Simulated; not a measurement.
# Sr2Au2O4, a composed functional: a self-consistent calculation at fixed positions

Program: an electronic-structure code (development build), plane waves with its own PAW datasets. The cell is a known structure type with other elements put in, then strained and with its atoms displaced. It was generated, and needn't be a real material.

## Input

Lengths are in Å, energies in eV and positions fractional. Keys for the starting density, mixing and convergence are left out.

```yaml
crystal:
  lattice:
    - [4.115542, -0.002276, 0.014247]
    - [2.061093, -6.016998, -0.046016]
    - [-0.020791, -0.053126, -6.128896]
  atoms:
    - { symbol: Sr, position: [0.310633, 0.368704, 0.764278] }
    - { symbol: Sr, position: [0.691111, 0.632498, 0.254253] }
    - { symbol: Au, position: [0.967688, 0.043437, 0.767415] }
    - { symbol: Au, position: [0.018358, 0.976586, 0.247857] }
    - { symbol: O, position: [0.103495, 0.764435, 0.997008] }
    - { symbol: O, position: [0.890572, 0.237615, 0.49491] }
    - { symbol: O, position: [0.901862, 0.233015, 0.012049] }
    - { symbol: O, position: [0.117615, 0.763571, 0.497955] }
kpoints:
  mp_grid: { grid: [5, 3, 3], shift: [0.5, 0.5, 0.5] }
magnetization:
  spin_polarized: false
scf:
  occupations: { method: fermi_dirac }
  lower_state_search: "off"
hamiltonian:
  pseudopotentials: { kind: paw }
  xc: { exchange: r2scan, correlation: pbe }
basis:
  ecutwfc: 500
```

## Result

- Free energy: -35705.6347 eV per cell, -4463.2043 eV per atom (its zero depends on the PAW datasets)
- Energy extrapolated to zero smearing: -35705.5693 eV per cell
- Valence electrons: 82
- k-points at the start of the run: 23
- Spin: not polarised

Electrons near each atom are the smooth valence density's integral over a sphere (radii in Å: Sr 1.40, Au 1.40, O 0.95). The spheres may overlap, only waves up to 11 Å⁻¹ are summed, and the values aren't ionic charges.

| Atom | Electrons |
|---|---|
| Sr 1 | 8.04 |
| Sr 2 | 8.03 |
| Au 3 | 18.27 |
| Au 4 | 18.19 |
| O 5 | 5.67 |
| O 6 | 5.64 |
| O 7 | 5.75 |
| O 8 | 5.65 |

Long-wave Fourier components of the smooth valence density, as its integral over the cell times exp(-iG·r), in electrons:

| h k l | d, Å | Re | Im |
|---|---|---|---|
| 0 0 1 | 6.128 | 2.46 | -0.69 |
| 0 1 0 | 6.015 | 23.9 | -1.96 |
| 0 1 1 | 4.331 | 16.8 | -1.39 |
| 0 1 -1 | 4.256 | -13.3 | -0.45 |
| 1 1 0 | 3.895 | 36.9 | -0.74 |
| 1 0 0 | 3.893 | 39.3 | 0.89 |
| 1 0 -1 | 3.304 | -4.07 | 0.39 |
| 1 1 -1 | 3.289 | 9.33 | 0.88 |
| 1 1 1 | 3.286 | -7.43 | 0.32 |
| 1 0 1 | 3.268 | 7.72 | -0.88 |
| 0 0 2 | 3.064 | -14.7 | 3.27 |
| 0 2 0 | 3.008 | 2.28 | -2.77 |
| 1 2 0 | 2.874 | 18.3 | -1.70 |
| 1 -1 0 | 2.870 | 19.1 | 2.46 |

This state isn't known to be the ground state.
